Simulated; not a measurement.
# WSr2O6Co, r2SCAN: a self-consistent calculation at fixed positions

Program: an electronic-structure code (development build), plane waves with its own PAW datasets. The cell is a slab in vacuum. It was generated, and needn't be a real material.

## Input

Lengths are in Å, energies in eV and positions fractional. Keys for the starting density, mixing and convergence are left out.

```yaml
crystal:
  lattice:
    - [5.622131, 0.0, 0.0]
    - [-2.811155, 9.323785, 0.0]
    - [0.0, 0.0, 18.78643584]
  atoms:
    - { symbol: W, position: [0.182241, 0.713642, 0.50653789], spin: 1.0 }
    - { symbol: Sr, position: [0.352403, 0.081756, 0.47073487] }
    - { symbol: Sr, position: [0.913199, 0.353865, 0.53248839] }
    - { symbol: O, position: [0.400578, 0.601078, 0.47286215] }
    - { symbol: O, position: [0.497365, 0.852438, 0.53426525] }
    - { symbol: O, position: [0.010185, 0.882058, 0.54066918] }
    - { symbol: O, position: [0.847344, 0.588973, 0.4749312] }
    - { symbol: O, position: [0.852903, 0.07022, 0.47153705] }
    - { symbol: O, position: [0.520639, 0.381123, 0.5475459] }
    - { symbol: Co, position: [0.545811, 0.442104, 0.4524541], spin: -3.0 }
kpoints:
  mp_grid: { grid: [4, 2, 1], shift: [0.5, 0.0, 0.0] }
magnetization:
  spin_polarized: true
scf:
  occupations: { method: fermi_dirac }
hamiltonian:
  pseudopotentials: { kind: paw }
  xc: r2scan
efield:
  axis: 3
  dipole_correction: true
  amplitude: 0.035
basis:
  ecutwfc: 500
```

## Result

- Free energy: -26042.9084 eV per cell, -2604.2908 eV per atom (its zero depends on the PAW datasets)
- Energy extrapolated to zero smearing: -26042.8533 eV per cell
- Valence electrons: 87
- k-points at the start of the run: 4
- Spin: collinear
- Total spin moment of the cell: about -3.1 μB

Electrons near each atom are the smooth valence density's integral over a sphere (radii in Å: W 1.40, Sr 1.40, O 0.95, Co 1.39). The spheres may overlap, only waves up to 11 Å⁻¹ are summed, and the values aren't ionic charges. The spin moments are the program's own, from other spheres that don't overlap.

| Atom | Electrons | Spin moment, μB |
|---|---|---|
| W 1 | 12.32 | 0.46 |
| Sr 2 | 7.92 | 0.02 |
| Sr 3 | 8.03 | 0.01 |
| O 4 | 5.61 | -0.10 |
| O 5 | 5.50 | -0.27 |
| O 6 | 5.39 | -0.56 |
| O 7 | 5.65 | -0.14 |
| O 8 | 5.34 | -0.79 |
| O 9 | 5.57 | -0.22 |
| Co 10 | 16.66 | -2.26 |

Long-wave Fourier components of the smooth valence density, as its integral over the cell times exp(-iG·r), in electrons:

| h k l | d, Å | Re | Im |
|---|---|---|---|
| 0 0 1 | 18.786 | -83.9 | -2.59 |
| 0 0 2 | 9.393 | 75.1 | 4.89 |
| 0 1 0 | 9.324 | -16.5 | 4.39 |
| 0 1 1 | 8.352 | 13.9 | -1.45 |
| 0 1 -1 | 8.352 | 17.5 | -7.91 |
| 0 1 2 | 6.617 | -10.0 | -0.64 |
| 0 1 -2 | 6.617 | -16.9 | 11.5 |
| 0 0 3 | 6.262 | -62.0 | -6.72 |
| 1 -1 0 | 5.383 | 0.52 | -14.5 |
| 1 0 0 | 5.383 | -11.8 | -1.27 |
| 0 1 3 | 5.199 | 5.50 | 1.80 |
| 0 1 -3 | 5.199 | 14.8 | -14.8 |
| 1 -1 1 | 5.175 | -1.91 | 9.63 |
| 1 -1 -1 | 5.175 | 1.85 | 17.8 |

This state isn't known to be the ground state.
